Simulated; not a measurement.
# Cl2Li2, a composed functional: a self-consistent calculation at fixed positions

Program: an electronic-structure code (development build), plane waves with its own PAW datasets. The cell is a crystal's, with a point defect. It was generated, and needn't be a real material.

## Input

Lengths are in Å, energies in eV and positions fractional. Keys for the starting density, mixing and convergence are left out.

```yaml
crystal:
  lattice:
    - [-2.518998, -0.131816, 2.567556]
    - [2.595329, 0.066299, 2.643887]
    - [0.198115, 5.108412, -0.065517]
  atoms:
    - { symbol: Cl, position: [0.053238, 0.048074, 0.014606] }
    - { symbol: Li, position: [0.490216, 0.596112, 0.463631] }
    - { symbol: Li, position: [0.081279, 0.006232, 0.490889] }
    - { symbol: Cl, position: [0.489412, 0.408202, 0.948912] }
kpoints:
  mp_grid: { grid: [4, 3, 2], shift: [0, 0, 0] }
magnetization:
  spin_polarized: false
scf:
  occupations: { method: fermi_dirac }
hamiltonian:
  pseudopotentials: { kind: paw }
  xc: { exchange: pbesol, correlation: pbesol, exx: { coeff: 0.351 } }
basis:
  ecutwfc: 420
```

## Result

The hybrid ran on the mesh above. Its free energy and density were then corrected to a 5×5×4 mesh, by adding the change that a PBEsol run showed between the two meshes.

- Free energy: -2544.6198 eV per cell, -636.1550 eV per atom (its zero depends on the PAW datasets)
- Valence electrons: 20
- k-points at the start of the run: 14
- Spin: not polarised

Electrons near each atom are the smooth valence density's integral over a sphere (radii in Å: Cl 1.28, Li 1.40). The spheres may overlap, only waves up to 11 Å⁻¹ are summed, and the values aren't ionic charges.

| Atom | Electrons |
|---|---|
| Cl 1 | 6.37 |
| Li 2 | 2.54 |
| Li 3 | 2.60 |
| Cl 4 | 6.36 |

Long-wave Fourier components of the smooth valence density, as its integral over the cell times exp(-iG·r), in electrons:

| h k l | d, Å | Re | Im |
|---|---|---|---|
| 0 0 1 | 5.096 | 6.26 | 0.58 |
| 0 1 0 | 3.702 | 0.84 | -2.58 |
| 1 0 0 | 3.589 | -0.46 | -2.72 |
| 0 1 1 | 3.050 | 0.94 | -4.85 |
| 1 0 -1 | 3.041 | 0.27 | 0.75 |
| 0 1 -1 | 2.943 | -0.53 | -2.53 |
| 1 0 1 | 2.838 | 0.03 | -1.37 |
| 1 1 0 | 2.604 | 7.43 | -1.73 |
| 1 -1 0 | 2.550 | 7.71 | -1.10 |
| 0 0 2 | 2.548 | 7.61 | 1.97 |
| 1 -1 -1 | 2.355 | 0.78 | -1.34 |
| 1 1 -1 | 2.345 | 1.69 | 1.56 |
| 1 1 1 | 2.294 | -0.18 | 1.56 |
| 1 -1 1 | 2.213 | 1.20 | -1.17 |

This state isn't known to be the ground state.
